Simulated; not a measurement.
# La2O2Se, PBE with spin-orbit coupling: a self-consistent calculation at fixed positions

Program: an electronic-structure code (development build), plane waves with its own PAW datasets. The cell is a known structure type with other elements put in, at an estimated volume, with no exact symmetry. It was generated, and needn't be a real material.

## Input

Lengths are in Å, energies in eV and positions fractional. Keys for the starting density, mixing and convergence are left out.

```yaml
crystal:
  lattice:
    - [2.05288589, 3.5178945, -0.01336137]
    - [-2.14640946, 3.57189088, -0.05872478]
    - [0.07940183, -0.07284753, 7.07132298]
  atoms:
    - { symbol: La, position: [0.335007, 0.317948, 0.29718] }
    - { symbol: La, position: [0.669747, 0.675637, 0.705123] }
    - { symbol: O, position: [0.335795, 0.3318, 0.614339] }
    - { symbol: O, position: [0.663851, 0.656747, 0.385002] }
    - { symbol: Se, position: [0.995608, 0.998084, 0.996545] }
kpoints:
  mp_grid: { grid: [5, 5, 3], shift: [0.0, 0.5, 0.5] }
magnetization:
  noncollinear: true
  spin_orbit: true
scf:
  occupations: { method: fermi_dirac, width: 0.1474 }
hamiltonian:
  pseudopotentials: { kind: paw_fr }
  xc: pbe
basis:
  ecutwfc: 420
```

## Result

- Free energy: -19125.3168 eV per cell, -3825.0634 eV per atom (its zero depends on the PAW datasets)
- Energy extrapolated to zero smearing: -19125.3166 eV per cell
- Valence electrons: 50
- k-points at the start of the run: 38
- Spin: spinor wavefunctions, with every site's spin moment under 0.01 μB

Electrons near each atom are the smooth valence density's integral over a sphere (radii in Å: La 1.40, O 0.95, Se 1.40). The spheres may overlap, only waves up to 11 Å⁻¹ are summed, and the values aren't ionic charges.

| Atom | Electrons |
|---|---|
| La 1 | 8.28 |
| La 2 | 8.27 |
| O 3 | 5.69 |
| O 4 | 5.69 |
| Se 5 | 15.12 |

Long-wave Fourier components of the smooth valence density, as the integral over the cell of the density times exp(-iG·r), in electrons:

| h k l | d, Å | Re | Im |
|---|---|---|---|
| 0 0 1 | 7.069 | 1.22 | 0.35 |
| 0 1 0 | 3.653 | 2.25 | -0.14 |
| 1 0 0 | 3.571 | 1.69 | 0.41 |
| 1 1 0 | 3.543 | 1.47 | 0.27 |
| 0 0 2 | 3.534 | 4.78 | 0.66 |
| 0 1 -1 | 3.284 | 19.3 | 0.08 |
| 0 1 1 | 3.207 | 13.9 | 0.65 |
| 1 0 1 | 3.199 | 14.3 | 0.73 |
| 1 1 -1 | 3.193 | 14.7 | 0.45 |
| 1 0 -1 | 3.177 | 18.4 | 0.00 |
| 1 1 1 | 3.143 | 17.4 | 0.60 |
| 0 1 -2 | 2.578 | 15.2 | -0.14 |
| 1 1 -2 | 2.528 | 7.51 | -0.18 |
| 1 0 2 | 2.523 | 7.41 | 0.49 |

This state isn't known to be the ground state.
